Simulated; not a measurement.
# Ag4Be7, PBE: a self-consistent calculation at fixed positions

Program: an electronic-structure code (development build), plane waves with its own PAW datasets. The cell is a crystal's, with a point defect. It was generated, and needn't be a real material.

## Input

Lengths are in Å, energies in eV and positions fractional. Keys for the starting density, mixing and convergence are left out.

```yaml
crystal:
  lattice:
    - [-3.025493, -0.107061, 3.103804]
    - [3.197966, -0.003438, 3.276277]
    - [0.103622, 6.431611, -0.110499]
  atoms:
    - { symbol: Ag, position: [0.002728, 0.001963, 0.994271] }
    - { symbol: Ag, position: [0.501001, 0.487986, 0.497669] }
    - { symbol: Ag, position: [0.992999, 0.49819, 0.251288] }
    - { symbol: Ag, position: [0.501879, 0.006355, 0.753445] }
    - { symbol: Be, position: [0.00444, 0.242396, 0.62337] }
    - { symbol: Be, position: [0.505583, 0.74906, 0.122661] }
    - { symbol: Be, position: [0.2605, 0.503739, 0.881192] }
    - { symbol: Be, position: [0.749858, 0.999923, 0.383552] }
    - { symbol: Be, position: [0.249906, 0.994462, 0.378788] }
    - { symbol: Be, position: [0.006781, 0.744132, 0.625757] }
    - { symbol: Be, position: [0.491092, 0.248484, 0.127272] }
kpoints:
  mp_grid: { grid: [4, 4, 3], shift: [0.5, 0.5, 0.5] }
magnetization:
  spin_polarized: false
scf:
  occupations: { method: fermi_dirac }
  lower_state_search: "off"
hamiltonian:
  pseudopotentials: { kind: paw }
  xc: pbe
basis:
  ecutwfc: 420
```

## Result

- Free energy: -31009.8382 eV per cell, -2819.0762 eV per atom (its zero depends on the PAW datasets)
- Energy extrapolated to zero smearing: -31009.7910 eV per cell
- Valence electrons: 90
- k-points at the start of the run: 24
- Spin: not polarised

Electrons near each atom are the smooth valence density's integral over a sphere (radii in Å: Ag 1.40, Be 1.31). The spheres may overlap, only waves up to 11 Å⁻¹ are summed, and the values aren't ionic charges.

| Atom | Electrons |
|---|---|
| Ag 1 | 18.30 |
| Ag 2 | 18.33 |
| Ag 3 | 18.31 |
| Ag 4 | 18.32 |
| Be 5 | 2.10 |
| Be 6 | 2.06 |
| Be 7 | 1.93 |
| Be 8 | 2.19 |
| Be 9 | 2.17 |
| Be 10 | 2.06 |
| Be 11 | 2.09 |

Long-wave Fourier components of the smooth valence density, as its integral over the cell times exp(-iG·r), in electrons:

| h k l | d, Å | Re | Im |
|---|---|---|---|
| 0 0 1 | 6.426 | -0.91 | -0.69 |
| 0 1 0 | 4.577 | 1.28 | -2.12 |
| 1 0 0 | 4.329 | -0.09 | -0.51 |
| 0 1 -1 | 3.729 | 26.7 | -26.6 |
| 0 1 1 | 3.727 | 27.4 | 28.5 |
| 1 0 -1 | 3.674 | 24.4 | 24.3 |
| 1 0 1 | 3.513 | 26.0 | -25.7 |
| 0 0 2 | 3.213 | 0.18 | 1.44 |
| 1 1 0 | 3.185 | 0.05 | 1.12 |
| 1 -1 0 | 3.107 | 0.04 | -1.31 |
| 1 1 -1 | 2.895 | 1.45 | -1.19 |
| 1 -1 -1 | 2.835 | 0.32 | 0.99 |
| 1 1 1 | 2.814 | -1.72 | -0.54 |
| 1 -1 1 | 2.760 | -0.42 | 1.43 |

This state isn't known to be the ground state.
